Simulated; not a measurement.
# S7P2Hg2, PBE with spin-orbit coupling: a self-consistent calculation at fixed positions

Program: an electronic-structure code (development build), plane waves with its own PAW datasets. The cell is strained, with displaced atoms. It was generated, and needn't be a real material.

## Input

Lengths are in Å, energies in eV and positions fractional. Keys for the starting density, mixing and convergence are left out.

```yaml
crystal:
  lattice:
    - [-0.036938, 6.033072, -0.091308]
    - [5.483748, -3.051043, 0.105537]
    - [1.864802, 0.11141, -8.151991]
  atoms:
    - { symbol: S, position: [0.79257, 0.060039, 0.765908] }
    - { symbol: S, position: [0.721393, 0.927058, 0.245588] }
    - { symbol: S, position: [0.639217, 0.528259, 0.650146] }
    - { symbol: S, position: [0.112156, 0.485444, 0.350756] }
    - { symbol: P, position: [0.936418, 0.835778, 0.690362] }
    - { symbol: P, position: [0.09158, 0.16518, 0.285857] }
    - { symbol: Hg, position: [0.217038, 0.415643, 0.794725] }
    - { symbol: Hg, position: [0.787646, 0.568184, 0.196843] }
    - { symbol: S, position: [0.11552, 0.748511, 0.900838] }
    - { symbol: S, position: [0.382421, 0.25247, 0.1085] }
    - { symbol: S, position: [0.219751, 0.007794, 0.496929] }
kpoints:
  mp_grid: { grid: [4, 4, 3], shift: [0.5, 0.0, 0.5] }
magnetization:
  noncollinear: true
  spin_orbit: true
scf:
  occupations: { method: fermi_dirac }
hamiltonian:
  pseudopotentials: { kind: paw_fr }
  xc: pbe
basis:
  ecutwfc: 420
```

## Result

- Free energy: -35535.4160 eV per cell, -3230.4924 eV per atom (its zero depends on the PAW datasets)
- Energy extrapolated to zero smearing: -35535.4159 eV per cell
- Valence electrons: 92
- k-points at the start of the run: 24
- Spin: spinor wavefunctions, with every site's spin moment under 0.01 μB

Electrons near each atom are the smooth valence density's integral over a sphere (radii in Å: S 1.32, P 1.39, Hg 1.40). The spheres may overlap, only waves up to 11 Å⁻¹ are summed, and the values aren't ionic charges.

| Atom | Electrons |
|---|---|
| S 1 | 5.29 |
| S 2 | 5.33 |
| S 3 | 5.49 |
| S 4 | 5.31 |
| P 5 | 5.38 |
| P 6 | 5.25 |
| Hg 7 | 18.52 |
| Hg 8 | 18.53 |
| S 9 | 5.22 |
| S 10 | 5.40 |
| S 11 | 5.48 |

Long-wave Fourier components of the smooth valence density, as the integral over the cell of the density times exp(-iG·r), in electrons:

| h k l | d, Å | Re | Im |
|---|---|---|---|
| 0 0 1 | 8.169 | 6.27 | -0.23 |
| 0 1 0 | 5.340 | -22.7 | -1.00 |
| 1 -1 0 | 5.294 | 16.5 | -2.78 |
| 1 0 0 | 5.210 | 15.2 | -1.59 |
| 0 1 1 | 4.981 | -2.13 | 0.17 |
| 1 0 1 | 4.676 | 21.8 | 1.09 |
| 1 -1 -1 | 4.612 | 21.9 | -2.70 |
| 1 -1 1 | 4.291 | -21.8 | 0.35 |
| 1 0 -1 | 4.155 | -21.6 | -0.12 |
| 0 1 -1 | 4.089 | -14.4 | -0.81 |
| 0 0 2 | 4.085 | -33.2 | -1.38 |
| 0 1 2 | 3.639 | 22.3 | 3.40 |
| 1 0 2 | 3.438 | 13.0 | -1.07 |
| 1 -1 -2 | 3.365 | 12.0 | -2.37 |

This state isn't known to be the ground state.
